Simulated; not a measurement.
# BiCm, a composed functional: a self-consistent calculation at fixed positions

Program: an electronic-structure code (development build), plane waves with its own PAW datasets. The cell is a known structure type with other elements put in, at an estimated volume. It was generated, and needn't be a real material.

## Input

Lengths are in Å, energies in eV and positions fractional. Keys for the starting density, mixing and convergence are left out.

```yaml
crystal:
  lattice:
    - [0.0, 3.110343, 3.110343]
    - [3.110343, 0.0, 3.110343]
    - [3.110343, 3.110343, 0.0]
  atoms:
    - { symbol: Bi, position: [0.0, 0.0, 0.0] }
    - { symbol: Cm, position: [0.5, 0.5, 0.5] }
kpoints:
  mp_grid: { grid: [3, 3, 3], shift: [0, 0, 0] }
magnetization:
  spin_polarized: false
scf:
  occupations: { method: fermi_dirac }
hamiltonian:
  pseudopotentials: { kind: paw }
  xc:
    exchange: pbe
    correlation: pbe
    exx: { coeff: 0.225, omega: 0.311 }
basis:
  ecutwfc: 420
```

## Result

The hybrid ran on the mesh above. Its free energy and density were then corrected to a 5×5×5 mesh, by adding the change that a PBE run showed between the two meshes.

- Free energy: -28587.0643 eV per cell, -14293.5321 eV per atom (its zero depends on the PAW datasets)
- Valence electrons: 33
- Spin: not polarised

Electrons near each atom are the smooth valence density's integral over a sphere (radii in Å: Bi 1.40, Cm 1.40). The spheres may overlap, only waves up to 11 Å⁻¹ are summed, and the values aren't ionic charges.

| Atom | Electrons |
|---|---|
| Bi 1 | 13.12 |
| Cm 2 | 15.52 |

Long-wave Fourier components of the smooth valence density, as its integral over the cell times exp(-iG·r), in electrons:

| h k l | d, Å | Re | Im |
|---|---|---|---|
| 0 1 0 | 3.591 | -1.87 | 0.00 |
| 1 0 0 | 3.591 | -1.87 | 0.00 |
| 0 0 1 | 3.591 | -1.87 | 0.00 |
| 1 1 1 | 3.591 | -1.87 | 0.00 |
| 0 1 1 | 3.110 | 18.2 | 0.00 |
| 1 0 1 | 3.110 | 18.2 | 0.00 |
| 1 1 0 | 3.110 | 18.2 | 0.00 |
| 1 -1 0 | 2.199 | 11.7 | 0.00 |
| 0 1 -1 | 2.199 | 11.7 | 0.00 |
| 1 0 -1 | 2.199 | 11.7 | 0.00 |
| 1 2 1 | 2.199 | 11.7 | 0.00 |
| 2 1 1 | 2.199 | 11.7 | 0.00 |
| 1 1 2 | 2.199 | 11.7 | 0.00 |
| 0 2 1 | 1.876 | -1.15 | 0.00 |

A later search on this cell and these settings reached a lower state, so the state above isn't the ground state.
